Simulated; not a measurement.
# Rb2F8Re2, PBE: a self-consistent calculation at fixed positions

Program: an electronic-structure code (development build), plane waves with its own PAW datasets. The cell is a known structure type with other elements put in, then strained and with its atoms displaced. It was generated, and needn't be a real material.

## Input

Lengths are in Å, energies in eV and positions fractional. Keys for the starting density, mixing and convergence are left out.

```yaml
crystal:
  lattice:
    - [-0.002482, 6.00204, 0.050757]
    - [6.252054, -0.002482, 0.06375]
    - [3.063667, 2.951117, -5.736055]
  atoms:
    - { symbol: Rb, position: [0.239724, 0.242589, 0.51095] }
    - { symbol: Rb, position: [0.748857, 0.75827, 0.498084] }
    - { symbol: F, position: [0.788858, 0.278884, 0.753705] }
    - { symbol: F, position: [0.265457, 0.445054, 0.773937] }
    - { symbol: F, position: [0.454806, 0.953208, 0.771218] }
    - { symbol: F, position: [0.951029, 0.779764, 0.760762] }
    - { symbol: F, position: [0.727444, 0.549569, 0.225063] }
    - { symbol: F, position: [0.214238, 0.704775, 0.239314] }
    - { symbol: F, position: [0.054749, 0.219273, 0.232487] }
    - { symbol: F, position: [0.552528, 0.040849, 0.238348] }
    - { symbol: Re, position: [0.494749, 0.001045, 0.997625] }
    - { symbol: Re, position: [0.006583, 0.504212, 0.989612] }
kpoints:
  mp_grid: { grid: [4, 3, 3], shift: [0.5, 0.5, 0.0] }
magnetization:
  spin_polarized: false
scf:
  occupations: { method: fermi_dirac }
  lower_state_search: "off"
hamiltonian:
  pseudopotentials: { kind: paw }
  xc: pbe
basis:
  ecutwfc: 420
```

## Result

- Free energy: -34736.7964 eV per cell, -2894.7330 eV per atom (its zero depends on the PAW datasets)
- Energy extrapolated to zero smearing: -34736.4512 eV per cell
- Valence electrons: 104
- k-points at the start of the run: 18
- Spin: not polarised

Electrons near each atom are the smooth valence density's integral over a sphere (radii in Å: Rb 1.40, F 0.96, Re 1.40). The spheres may overlap, only waves up to 11 Å⁻¹ are summed, and the values aren't ionic charges.

| Atom | Electrons |
|---|---|
| Rb 1 | 7.50 |
| Rb 2 | 7.50 |
| F 3 | 6.68 |
| F 4 | 6.74 |
| F 5 | 6.74 |
| F 6 | 6.71 |
| F 7 | 6.70 |
| F 8 | 6.67 |
| F 9 | 6.68 |
| F 10 | 6.69 |
| Re 11 | 13.65 |
| Re 12 | 13.81 |

Long-wave Fourier components of the smooth valence density, as its integral over the cell times exp(-iG·r), in electrons:

| h k l | d, Å | Re | Im |
|---|---|---|---|
| 0 0 1 | 5.792 | 15.8 | 1.30 |
| 0 1 0 | 5.550 | 0.34 | 0.10 |
| 0 1 1 | 5.454 | -0.08 | 0.33 |
| 1 0 0 | 5.366 | 1.85 | -0.84 |
| 1 0 1 | 5.292 | -0.34 | -0.24 |
| 1 -1 0 | 4.332 | -22.9 | 1.37 |
| 1 1 1 | 4.327 | -22.5 | -0.74 |
| 1 1 0 | 3.511 | -31.8 | 0.43 |
| 1 -1 1 | 3.472 | -28.6 | -1.06 |
| 1 -1 -1 | 3.465 | -28.8 | 0.36 |
| 1 1 2 | 3.423 | -28.7 | -2.45 |
| 0 1 -1 | 3.316 | -1.75 | 0.21 |
| 1 0 -1 | 3.272 | -0.76 | -1.96 |
| 0 1 2 | 3.255 | -0.71 | 0.20 |

This state isn't known to be the ground state.
